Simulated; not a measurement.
# Sm2BrS3Rb2, a composed functional: a self-consistent calculation at fixed positions

Program: an electronic-structure code (development build), plane waves with its own PAW datasets. The cell is a crystal's, with a point defect. It was generated, and needn't be a real material.

## Input

Lengths are in Å, energies in eV and positions fractional. Keys for the starting density, mixing and convergence are left out.

```yaml
crystal:
  lattice:
    - [6.272306, 3.66694, -0.068218]
    - [-2.103108, 3.688313, 0.055719]
    - [1.976694, 1.27489, 7.51491]
  atoms:
    - { symbol: Sm, position: [0.995244, 0.497429, 0.524612] }
    - { symbol: Sm, position: [0.492125, 0.988346, 0.505892] }
    - { symbol: Br, position: [0.265095, 0.479731, 0.67748] }
    - { symbol: S, position: [0.753989, 0.991724, 0.728407] }
    - { symbol: S, position: [0.176429, 0.998133, 0.330218] }
    - { symbol: S, position: [0.719561, 0.514383, 0.312659] }
    - { symbol: Rb, position: [0.990809, 0.039496, 0.993308] }
    - { symbol: Rb, position: [0.506794, 0.493798, 0.998724] }
kpoints:
  mp_grid: { grid: [3, 4, 3], shift: [0.5, 0.5, 0.0] }
magnetization:
  spin_polarized: false
scf:
  occupations: { method: fermi_dirac, width: 0.0215 }
  lower_state_search: "off"
hamiltonian:
  pseudopotentials: { kind: paw }
  xc:
    exchange: { pbe: { weight: 1.0, kappa: 1.193, mu: 0.2552 } }
    correlation: { pbe: { weight: 1.0, beta: 0.0471 } }
basis:
  ecutwfc: 420
```

## Result

- Free energy: -28768.8256 eV per cell, -3596.1032 eV per atom (its zero depends on the PAW datasets)
- Energy extrapolated to zero smearing: -28768.8004 eV per cell
- Valence electrons: 75
- k-points at the start of the run: 18
- Spin: not polarised

Electrons near each atom are the smooth valence density's integral over a sphere (radii in Å: Sm 1.40, Br 1.40, S 1.32, Rb 1.40). The spheres may overlap, only waves up to 11 Å⁻¹ are summed, and the values aren't ionic charges.

| Atom | Electrons |
|---|---|
| Sm 1 | 13.78 |
| Sm 2 | 13.74 |
| Br 3 | 6.36 |
| S 4 | 5.39 |
| S 5 | 5.39 |
| S 6 | 5.37 |
| Rb 7 | 7.50 |
| Rb 8 | 7.49 |

Long-wave Fourier components of the smooth valence density, as its integral over the cell times exp(-iG·r), in electrons:

| h k l | d, Å | Re | Im |
|---|---|---|---|
| 0 0 1 | 7.535 | -20.9 | 4.07 |
| 1 0 0 | 6.955 | 0.93 | 0.45 |
| 1 0 1 | 6.058 | 0.06 | 3.42 |
| 1 0 -1 | 4.502 | -0.70 | 2.32 |
| 0 1 0 | 4.244 | -0.47 | -0.95 |
| 1 0 2 | 3.805 | -2.74 | -2.60 |
| 0 0 2 | 3.767 | 20.3 | -1.84 |
| 0 1 1 | 3.741 | 1.30 | -2.81 |
| 0 1 -1 | 3.656 | -0.07 | -1.30 |
| 1 1 0 | 3.627 | -8.28 | -2.03 |
| 1 -1 0 | 3.619 | -6.56 | 1.93 |
| 2 0 1 | 3.575 | -10.1 | 0.34 |
| 1 1 1 | 3.516 | 16.3 | -2.16 |
| 2 0 0 | 3.477 | 17.4 | -1.45 |

This state isn't known to be the ground state.
